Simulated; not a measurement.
# Ge2S4, LC-ωPBE: a self-consistent calculation at fixed positions

Program: an electronic-structure code (development build), plane waves with its own PAW datasets. The cell is a known structure type with other elements put in, then strained and with its atoms displaced. It was generated, and needn't be a real material.

## Input

Lengths are in Å, energies in eV and positions fractional. Keys for the starting density, mixing and convergence are left out.

```yaml
crystal:
  lattice:
    - [-0.068811, 5.346746, 0.095386]
    - [5.31705, -0.068811, 0.013164]
    - [2.612243, 2.55291, -4.778571]
  atoms:
    - { symbol: Ge, position: [0.505596, 0.497313, 0.00246] }
    - { symbol: S, position: [0.381103, 0.892338, 0.747564] }
    - { symbol: S, position: [0.114966, 0.141409, 0.252163] }
    - { symbol: S, position: [0.874899, 0.362493, 0.736484] }
    - { symbol: S, position: [0.641456, 0.613404, 0.252115] }
    - { symbol: Ge, position: [0.241508, 0.734077, 0.506782] }
kpoints:
  mp_grid: { grid: [2, 2, 2], shift: [0, 0, 0] }
magnetization:
  spin_polarized: false
scf:
  occupations: { method: gaussian, width: 0.011 }
hamiltonian:
  pseudopotentials: { kind: paw }
  xc: lc_wpbe
basis:
  ecutwfc: 420
```

## Result

The hybrid ran on the mesh above. Its free energy and density were then corrected to a 4×4×4 mesh, by adding the change that a PBE run showed between the two meshes.

- Free energy: -12206.6023 eV per cell, -2034.4337 eV per atom (its zero depends on the PAW datasets)
- Valence electrons: 52
- k-points at the start of the run: 8
- Spin: not polarised

Electrons near each atom are the smooth valence density's integral over a sphere (radii in Å: Ge 1.40, S 1.32). The spheres may overlap, only waves up to 11 Å⁻¹ are summed, and the values aren't ionic charges.

| Atom | Electrons |
|---|---|
| Ge 1 | 13.18 |
| S 2 | 5.29 |
| S 3 | 5.31 |
| S 4 | 5.32 |
| S 5 | 5.33 |
| Ge 6 | 13.05 |

Long-wave Fourier components of the smooth valence density, as its integral over the cell times exp(-iG·r), in electrons:

| h k l | d, Å | Re | Im |
|---|---|---|---|
| 0 0 1 | 4.830 | -0.52 | 0.28 |
| 1 0 0 | 4.748 | -10.5 | -10.5 |
| 0 1 0 | 4.668 | -12.6 | 10.1 |
| 0 1 1 | 4.646 | -10.6 | -10.1 |
| 1 0 1 | 4.606 | -11.3 | 11.1 |
| 1 -1 0 | 3.818 | -0.04 | -0.05 |
| 1 1 1 | 3.720 | 0.05 | -1.08 |
| 1 -1 -1 | 3.027 | 19.5 | 10.2 |
| 1 1 0 | 2.989 | 18.6 | -9.16 |
| 1 -1 1 | 2.965 | 19.2 | -11.7 |
| 1 1 2 | 2.907 | 18.8 | 10.0 |
| 1 0 -1 | 2.803 | -10.2 | 9.32 |
| 0 1 -1 | 2.761 | -7.51 | -9.55 |
| 0 1 2 | 2.748 | -9.25 | 9.74 |

This state isn't known to be the ground state.
